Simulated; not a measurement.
# Te6Cu2Ge2, LDA +U: a self-consistent calculation at fixed positions

Program: an electronic-structure code (development build), plane waves with its own PAW datasets. The cell is a known structure type with other elements put in, at an estimated volume. It was generated, and needn't be a real material.

## Input

Lengths are in Å, energies in eV and positions fractional. Keys for the starting density, mixing and convergence are left out.

```yaml
crystal:
  lattice:
    - [6.88896968, 0.0, 0.0]
    - [-3.44448484, 5.96602599, 0.0]
    - [-3.44448484, 1.98867499, 6.89466551]
  atoms:
    - { symbol: Te, position: [0.9112, 0.7188, 0.7446] }
    - { symbol: Te, position: [0.2812, 0.4478, 0.7446] }
    - { symbol: Te, position: [0.5522, 0.0888, 0.7446] }
    - { symbol: Te, position: [0.0888, 0.2812, 0.2554] }
    - { symbol: Te, position: [0.7188, 0.5522, 0.2554] }
    - { symbol: Te, position: [0.4478, 0.9112, 0.2554] }
    - { symbol: Cu, position: [0.3302, 0.6698, 0.9906] }
    - { symbol: Cu, position: [0.6698, 0.3302, 0.0094] }
    - { symbol: Ge, position: [0.059, 0.941, 0.177] }
    - { symbol: Ge, position: [0.941, 0.059, 0.823] }
kpoints:
  mp_grid: { grid: [3, 3, 3], shift: [0.0, 0.0, 0.5] }
magnetization:
  spin_polarized: false
scf:
  occupations: { method: methfessel_paxton, width: 0.0866 }
hamiltonian:
  pseudopotentials: { kind: paw }
  xc: lda
  hubbard:
    projectors: all-electron-ortho-atomic
    sites: [{ species: Cu, l: d, u_eff: 5.14 }]
basis:
  ecutwfc: 420
```

## Result

- Free energy: -62503.6500 eV per cell, -6250.3650 eV per atom (its zero depends on the PAW datasets)
- Energy extrapolated to zero smearing: -62503.6486 eV per cell
- Valence electrons: 162
- k-points at the start of the run: 6
- Spin: not polarised

Electrons near each atom are the smooth valence density's integral over a sphere (radii in Å: Te 1.40, Cu 1.40, Ge 1.40). The spheres may overlap, only waves up to 11 Å⁻¹ are summed, and the values aren't ionic charges.

| Atom | Electrons |
|---|---|
| Te 1 | 14.02 |
| Te 2 | 14.02 |
| Te 3 | 14.02 |
| Te 4 | 14.02 |
| Te 5 | 14.02 |
| Te 6 | 14.02 |
| Cu 7 | 18.37 |
| Cu 8 | 18.37 |
| Ge 9 | 13.08 |
| Ge 10 | 13.08 |

Eigenvalues of the Hubbard occupation matrices (for one spin):

- Cu 7 3d: 0.96 0.96 0.99 0.99 1.00
- Cu 8 3d: 0.96 0.96 0.99 0.99 1.00

Long-wave Fourier components of the smooth valence density, as its integral over the cell times exp(-iG·r), in electrons:

| h k l | d, Å | Re | Im |
|---|---|---|---|
| 0 0 1 | 6.895 | 44.2 | 0.00 |
| 0 1 0 | 5.732 | -1.83 | 0.00 |
| 1 0 0 | 5.732 | -1.83 | 0.00 |
| 1 -1 -1 | 5.732 | -1.83 | 0.00 |
| 0 1 1 | 5.168 | -3.74 | 0.00 |
| 1 0 -1 | 5.168 | -3.74 | 0.00 |
| 1 -1 0 | 5.168 | -3.74 | 0.00 |
| 0 1 -1 | 3.908 | -8.72 | 0.00 |
| 1 0 1 | 3.908 | -8.72 | 0.00 |
| 1 -1 -2 | 3.908 | -8.72 | 0.00 |
| 0 0 2 | 3.447 | -44.2 | 0.00 |
| 1 1 0 | 3.445 | 21.3 | 0.00 |
| 1 -2 -1 | 3.445 | 21.3 | 0.00 |
| 2 -1 -1 | 3.445 | 21.3 | 0.00 |

This state isn't known to be the ground state.
